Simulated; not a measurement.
# Cu4Eu4O8, PBE: a self-consistent calculation at fixed positions

Program: an electronic-structure code (development build), plane waves with its own PAW datasets. The cell is strained, with displaced atoms. It was generated, and needn't be a real material.

## Input

Lengths are in Å, energies in eV and positions fractional. Keys for the starting density, mixing and convergence are left out.

```yaml
crystal:
  lattice:
    - [5.338163, 2.849609, 0.096203]
    - [-3.686195, 5.919916, 0.161093]
    - [0.044126, -1.802041, 5.600857]
  atoms:
    - { symbol: Cu, position: [0.993671, 0.001573, 0.013715] }
    - { symbol: Cu, position: [0.021051, 0.503708, 0.985676] }
    - { symbol: Cu, position: [0.491898, 0.745376, 0.014623] }
    - { symbol: Cu, position: [0.498896, 0.260119, 0.012544] }
    - { symbol: Eu, position: [0.272185, 0.373477, 0.497475] }
    - { symbol: Eu, position: [0.257138, 0.86598, 0.502074] }
    - { symbol: Eu, position: [0.741631, 0.122558, 0.473889] }
    - { symbol: Eu, position: [0.741708, 0.627773, 0.502228] }
    - { symbol: O, position: [0.046715, 0.07829, 0.30234] }
    - { symbol: O, position: [0.047575, 0.562709, 0.309983] }
    - { symbol: O, position: [0.564454, 0.839149, 0.350584] }
    - { symbol: O, position: [0.542017, 0.33733, 0.32697] }
    - { symbol: O, position: [0.4279, 0.674498, 0.6688] }
    - { symbol: O, position: [0.438479, 0.135676, 0.692674] }
    - { symbol: O, position: [0.941951, 0.409825, 0.689645] }
    - { symbol: O, position: [0.94136, 0.91062, 0.64232] }
kpoints:
  mp_grid: { grid: [3, 3, 3], shift: [0.5, 0.0, 0.0] }
magnetization:
  spin_polarized: false
scf:
  occupations: { method: fermi_dirac }
  lower_state_search: "off"
hamiltonian:
  pseudopotentials: { kind: paw }
  xc: pbe
basis:
  ecutwfc: 420
```

## Result

- Free energy: -66092.0625 eV per cell, -4130.7539 eV per atom (its zero depends on the PAW datasets)
- Energy extrapolated to zero smearing: -66090.7238 eV per cell
- Valence electrons: 192
- k-points at the start of the run: 14
- Spin: not polarised

Electrons near each atom are the smooth valence density's integral over a sphere (radii in Å: Cu 1.40, Eu 1.40, O 0.95). The spheres may overlap, only waves up to 11 Å⁻¹ are summed, and the values aren't ionic charges.

| Atom | Electrons |
|---|---|
| Cu 1 | 19.20 |
| Cu 2 | 19.35 |
| Cu 3 | 18.60 |
| Cu 4 | 19.05 |
| Eu 5 | 15.12 |
| Eu 6 | 15.23 |
| Eu 7 | 15.12 |
| Eu 8 | 15.10 |
| O 9 | 5.84 |
| O 10 | 5.70 |
| O 11 | 5.81 |
| O 12 | 5.86 |
| O 13 | 5.77 |
| O 14 | 5.73 |
| O 15 | 5.77 |
| O 16 | 5.72 |

Long-wave Fourier components of the smooth valence density, as its integral over the cell times exp(-iG·r), in electrons:

| h k l | d, Å | Re | Im |
|---|---|---|---|
| 0 1 0 | 6.735 | -0.84 | 1.30 |
| 1 0 0 | 5.977 | -3.76 | -2.69 |
| 0 0 1 | 5.650 | -6.59 | -5.29 |
| 0 1 -1 | 4.994 | -0.08 | 0.64 |
| 1 -1 0 | 4.709 | 0.48 | 3.58 |
| 1 0 -1 | 4.435 | 1.71 | -4.87 |
| 1 1 0 | 4.265 | 2.09 | 3.98 |
| 1 1 -1 | 3.935 | -1.60 | 6.43 |
| 0 1 1 | 3.874 | -4.75 | -5.72 |
| 1 0 1 | 3.841 | 6.55 | -1.62 |
| 1 -1 1 | 3.736 | 1.28 | -3.02 |
| 1 -1 -1 | 3.509 | -2.24 | 5.71 |
| 0 2 0 | 3.368 | 1.12 | 1.19 |
| 0 2 -1 | 3.280 | 1.86 | -3.75 |

This state isn't known to be the ground state.
